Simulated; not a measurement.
# CrO2Cu, PBE: a self-consistent calculation at fixed positions

Program: an electronic-structure code (development build), plane waves with its own PAW datasets. The cell is a known structure type with other elements put in, at an estimated volume. It was generated, and needn't be a real material.

## Input

Lengths are in Å, energies in eV and positions fractional. Keys for the starting density, mixing and convergence are left out.

```yaml
crystal:
  lattice:
    - [2.8522384, 0.0, 0.0]
    - [-1.4261187, 2.47011496, 0.0]
    - [0.0, -1.64673995, 5.89558183]
  atoms:
    - { symbol: Cr, position: [0.5, 0.0, 0.5], spin: 3, spin_axis: [1.0, 0.0, 0.0] }
    - { symbol: O, position: [0.1119, 0.2238, 0.3357] }
    - { symbol: O, position: [0.8881, 0.7762, 0.6643] }
    - { symbol: Cu, position: [0.0, 0.0, 0.0], spin: 1, spin_axis: [1.0, 0.0, 0.0] }
kpoints:
  mp_grid: { grid: [7, 7, 3], shift: [0.0, 0.5, 0.0] }
magnetization:
  noncollinear: true
  spin_orbit: false
  spin_spiral: { q: [0.2, 0.0, 0.0] }
scf:
  occupations: { method: fermi_dirac }
hamiltonian:
  pseudopotentials: { kind: paw }
  xc: pbe
basis:
  ecutwfc: 420
```

## Result

- Free energy: -11138.0882 eV per cell, -2784.5221 eV per atom (its zero depends on the PAW datasets)
- Energy extrapolated to zero smearing: -11138.0844 eV per cell
- Valence electrons: 45
- k-points at the start of the run: 74
- Spin: spinor wavefunctions

Electrons near each atom are the smooth valence density's integral over a sphere (radii in Å: Cr 1.40, O 0.95, Cu 1.40). The spheres may overlap, only waves up to 11 Å⁻¹ are summed, and the values aren't ionic charges. The spin moments are the program's own, under a smooth weight round each atom that overlaps its neighbours', so an atom can show some of a neighbour's spin and they needn't add up to the total. Each is in the spiral's frame at its atom.

| Atom | Electrons | Spin moment (x, y, z), μB |
|---|---|---|
| Cr 1 | 14.88 | 2.44, 0.00, 0.00 |
| O 2 | 5.82 | 0.40, 0.04, 0.00 |
| O 3 | 5.82 | 0.40, -0.04, 0.00 |
| Cu 4 | 18.50 | 0.04, 0.00, 0.00 |

Long-wave Fourier components of the smooth valence density, as its integral over the cell times exp(-iG·r), in electrons:

| h k l | d, Å | Re | Im |
|---|---|---|---|
| 0 0 1 | 5.896 | -0.51 | 0.00 |
| 0 0 2 | 2.948 | 19.5 | 0.00 |
| 1 0 0 | 2.446 | 10.8 | 0.00 |
| 0 1 -1 | 2.446 | 10.8 | 0.00 |
| 1 -1 0 | 2.446 | 10.8 | 0.00 |
| 1 0 -1 | 2.379 | 21.9 | 0.00 |
| 0 1 0 | 2.379 | 21.9 | 0.00 |
| 1 -1 1 | 2.379 | 21.9 | 0.00 |
| 0 1 -2 | 2.156 | 12.9 | 0.00 |
| 1 0 1 | 2.156 | 12.9 | 0.00 |
| 1 -1 -1 | 2.156 | 12.9 | 0.00 |
| 0 1 1 | 2.025 | -0.95 | 0.00 |
| 1 0 -2 | 2.025 | -0.95 | 0.00 |
| 1 -1 2 | 2.025 | -0.95 | 0.00 |

This state isn't known to be the ground state.
